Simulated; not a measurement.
# V2O2, PBE: a self-consistent calculation at fixed positions

Program: an electronic-structure code (development build), plane waves with its own PAW datasets. The cell is a known structure type with other elements put in, at an estimated volume. It was generated, and needn't be a real material.

## Input

Lengths are in Å, energies in eV and positions fractional. Keys for the starting density, mixing and convergence are left out.

```yaml
crystal:
  lattice:
    - [4.33262034, 2.16631017, 2.16631017]
    - [2.16631017, 4.33262034, 2.16631017]
    - [2.16631017, 2.16631017, 4.33262034]
  atoms:
    - { symbol: V, position: [0.0, 0.0, 0.0], spin: 3.0 }
    - { symbol: V, position: [0.5, 0.5, 0.5], spin: -3.0 }
    - { symbol: O, position: [0.25, 0.25, 0.25] }
    - { symbol: O, position: [0.75, 0.75, 0.75] }
kpoints:
  mp_grid: { grid: [7, 7, 7], shift: [0.0, 0.0, 0.0] }
magnetization:
  spin_polarized: true
scf:
  occupations: { method: fermi_dirac }
hamiltonian:
  pseudopotentials: { kind: paw }
  xc: pbe
basis:
  ecutwfc: 420
```

## Result

- Free energy: -6960.9203 eV per cell, -1740.2301 eV per atom (its zero depends on the PAW datasets)
- Energy extrapolated to zero smearing: -6960.8992 eV per cell
- Valence electrons: 38
- k-points at the start of the run: 44
- Spin: collinear
- Total spin moment of the cell: about 0.0 μB

Electrons near each atom are the smooth valence density's integral over a sphere (radii in Å: V 1.40, O 0.95). The spheres may overlap, only waves up to 11 Å⁻¹ are summed, and the values aren't ionic charges. The spin moments are the program's own, from other spheres that don't overlap.

| Atom | Electrons | Spin moment, μB |
|---|---|---|
| V 1 | 12.36 | 2.01 |
| V 2 | 12.36 | -2.01 |
| O 3 | 5.73 | 0.00 |
| O 4 | 5.73 | 0.00 |

Long-wave Fourier components of the smooth valence density, as its integral over the cell times exp(-iG·r), in electrons:

| h k l | d, Å | Re | Im |
|---|---|---|---|
| 1 0 1 | 2.501 | 6.82 | 0.00 |
| 0 1 1 | 2.501 | 6.82 | 0.00 |
| 1 1 0 | 2.501 | 6.82 | 0.00 |
| 2 2 2 | 2.501 | 6.86 | 0.00 |
| 1 1 2 | 2.166 | 19.3 | 0.00 |
| 1 2 1 | 2.166 | 19.3 | 0.00 |
| 2 1 1 | 2.166 | 19.3 | 0.00 |
| 0 1 -1 | 1.532 | 11.7 | 0.00 |
| 1 -1 0 | 1.532 | 11.7 | 0.00 |
| 2 3 3 | 1.532 | 11.7 | 0.00 |
| 1 0 -1 | 1.532 | 11.7 | 0.00 |
| 3 2 3 | 1.532 | 11.7 | 0.00 |
| 3 3 2 | 1.532 | 11.7 | 0.00 |
| 0 0 2 | 1.306 | 3.10 | 0.00 |

This state isn't known to be the ground state.
